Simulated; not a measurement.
# Sr3As3Na3, r2SCAN: a self-consistent calculation at fixed positions

Program: an electronic-structure code (development build), plane waves with its own PAW datasets. The cell is disordered. It was generated, and needn't be a real material.

## Input

Lengths are in Å, energies in eV and positions fractional. Keys for the starting density, mixing and convergence are left out.

```yaml
crystal:
  lattice:
    - [6.186615, 0.166419, -0.158825]
    - [1.144505, 6.396724, -0.392795]
    - [-0.172067, 0.270326, 6.695955]
  atoms:
    - { symbol: Sr, position: [0.035383, 0.486578, 0.159735] }
    - { symbol: Sr, position: [0.675923, 0.159446, 0.280487] }
    - { symbol: Sr, position: [0.537518, 0.684757, 0.443772] }
    - { symbol: As, position: [0.65069, 0.807194, 0.980824] }
    - { symbol: As, position: [0.174658, 0.02236, 0.258726] }
    - { symbol: As, position: [0.420249, 0.525512, 0.908984] }
    - { symbol: Na, position: [0.998, 0.735397, 0.704586] }
    - { symbol: Na, position: [0.264772, 0.283572, 0.591161] }
    - { symbol: Na, position: [0.804737, 0.256178, 0.758603] }
kpoints:
  mp_grid: { grid: [3, 3, 3], shift: [0.0, 0.5, 0.5] }
magnetization:
  spin_polarized: false
scf:
  occupations: { method: fermi_dirac }
  lower_state_search: "off"
hamiltonian:
  pseudopotentials: { kind: paw }
  xc: r2scan
basis:
  ecutwfc: 500
```

## Result

- Free energy: -29728.0507 eV per cell, -3303.1167 eV per atom (its zero depends on the PAW datasets)
- Energy extrapolated to zero smearing: -29727.9910 eV per cell
- Valence electrons: 102
- k-points at the start of the run: 14
- Spin: not polarised

Electrons near each atom are the smooth valence density's integral over a sphere (radii in Å: Sr 1.40, As 1.40, Na 1.40). The spheres may overlap, only waves up to 11 Å⁻¹ are summed, and the values aren't ionic charges.

| Atom | Electrons |
|---|---|
| Sr 1 | 8.09 |
| Sr 2 | 8.08 |
| Sr 3 | 8.05 |
| As 4 | 14.01 |
| As 5 | 14.00 |
| As 6 | 14.03 |
| Na 7 | 8.32 |
| Na 8 | 8.35 |
| Na 9 | 8.29 |

Long-wave Fourier components of the smooth valence density, as the integral over the cell of the density times exp(-iG·r), in electrons:

| h k l | d, Å | Re | Im |
|---|---|---|---|
| 0 0 1 | 6.694 | 10.9 | -1.89 |
| 0 1 0 | 6.373 | -4.73 | 4.99 |
| 1 0 0 | 6.055 | -6.93 | -0.89 |
| 1 1 0 | 4.915 | 0.64 | -3.95 |
| 0 1 -1 | 4.651 | -3.05 | 29.9 |
| 1 0 -1 | 4.597 | -0.95 | 12.5 |
| 0 1 1 | 4.581 | -10.7 | -5.32 |
| 1 0 1 | 4.391 | -15.3 | 5.49 |
| 1 1 -1 | 4.058 | 14.2 | -2.58 |
| 1 -1 0 | 4.003 | 14.3 | 10.3 |
| 1 1 1 | 3.872 | -15.2 | 6.76 |
| 1 -1 -1 | 3.468 | 8.30 | 9.34 |
| 1 -1 1 | 3.405 | -3.86 | 17.1 |
| 0 0 2 | 3.347 | -8.72 | 4.90 |

This state isn't known to be the ground state.
